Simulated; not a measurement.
# S6Tl6B2, LDA: a self-consistent calculation at fixed positions

Program: an electronic-structure code (development build), plane waves with its own PAW datasets. The cell is strained, with displaced atoms. It was generated, and needn't be a real material.

## Input

Lengths are in Å, energies in eV and positions fractional. Keys for the starting density, mixing and convergence are left out.

```yaml
crystal:
  lattice:
    - [5.431657, 0.026217, 0.026859]
    - [0.046707, 9.81996, -0.025007]
    - [-0.911281, -0.021632, 6.739611]
  atoms:
    - { symbol: S, position: [0.669689, 0.252326, 0.442362] }
    - { symbol: S, position: [0.338574, 0.757594, 0.563278] }
    - { symbol: Tl, position: [0.73496, 0.559944, 0.333059] }
    - { symbol: Tl, position: [0.26514, 0.052349, 0.669527] }
    - { symbol: Tl, position: [0.267025, 0.444478, 0.66936] }
    - { symbol: Tl, position: [0.728307, 0.943851, 0.32569] }
    - { symbol: B, position: [0.393014, 0.253869, 0.254525] }
    - { symbol: B, position: [0.604399, 0.75177, 0.744254] }
    - { symbol: S, position: [0.252478, 0.085759, 0.17741] }
    - { symbol: S, position: [0.752383, 0.587186, 0.824109] }
    - { symbol: S, position: [0.759365, 0.913951, 0.832616] }
    - { symbol: S, position: [0.243051, 0.415769, 0.172274] }
    - { symbol: Tl, position: [0.825367, 0.2526, 0.971443] }
    - { symbol: Tl, position: [0.173576, 0.752555, 0.02845] }
kpoints:
  mp_grid: { grid: [4, 2, 3], shift: [0.0, 0.5, 0.5] }
magnetization:
  spin_polarized: false
scf:
  occupations: { method: fermi_dirac }
  lower_state_search: "off"
hamiltonian:
  pseudopotentials: { kind: paw }
  xc: lda
basis:
  ecutwfc: 420
```

## Result

- Free energy: -72400.7746 eV per cell, -5171.4839 eV per atom (its zero depends on the PAW datasets)
- Energy extrapolated to zero smearing: -72400.7743 eV per cell
- Valence electrons: 120
- k-points at the start of the run: 12
- Spin: not polarised

Electrons near each atom are the smooth valence density's integral over a sphere (radii in Å: S 1.32, Tl 1.40, B 1.15). The spheres may overlap, only waves up to 11 Å⁻¹ are summed, and the values aren't ionic charges.

| Atom | Electrons |
|---|---|
| S 1 | 5.35 |
| S 2 | 5.43 |
| Tl 3 | 11.14 |
| Tl 4 | 11.15 |
| Tl 5 | 11.14 |
| Tl 6 | 11.15 |
| B 7 | 3.17 |
| B 8 | 3.26 |
| S 9 | 5.35 |
| S 10 | 5.37 |
| S 11 | 5.36 |
| S 12 | 5.38 |
| Tl 13 | 11.15 |
| Tl 14 | 11.16 |

Long-wave Fourier components of the smooth valence density, as the integral over the cell of the density times exp(-iG·r), in electrons:

| h k l | d, Å | Re | Im |
|---|---|---|---|
| 0 1 0 | 9.819 | 0.33 | 0.67 |
| 0 0 1 | 6.744 | 0.26 | 0.01 |
| 0 1 -1 | 5.573 | 0.70 | 0.21 |
| 0 1 1 | 5.546 | -0.19 | -0.23 |
| 1 0 0 | 5.386 | -2.84 | 0.11 |
| 0 2 0 | 4.910 | 5.73 | 1.22 |
| 1 1 0 | 4.740 | -0.49 | -0.67 |
| 1 -1 0 | 4.705 | -0.31 | -0.28 |
| 1 0 -1 | 4.501 | -0.55 | -0.09 |
| 1 1 -1 | 4.109 | 6.97 | -0.21 |
| 1 -1 -1 | 4.075 | -7.48 | 0.13 |
| 0 2 -1 | 3.979 | -19.3 | 0.39 |
| 1 0 1 | 3.966 | 28.0 | 0.36 |
| 0 2 1 | 3.960 | -20.0 | 0.78 |

This state isn't known to be the ground state.
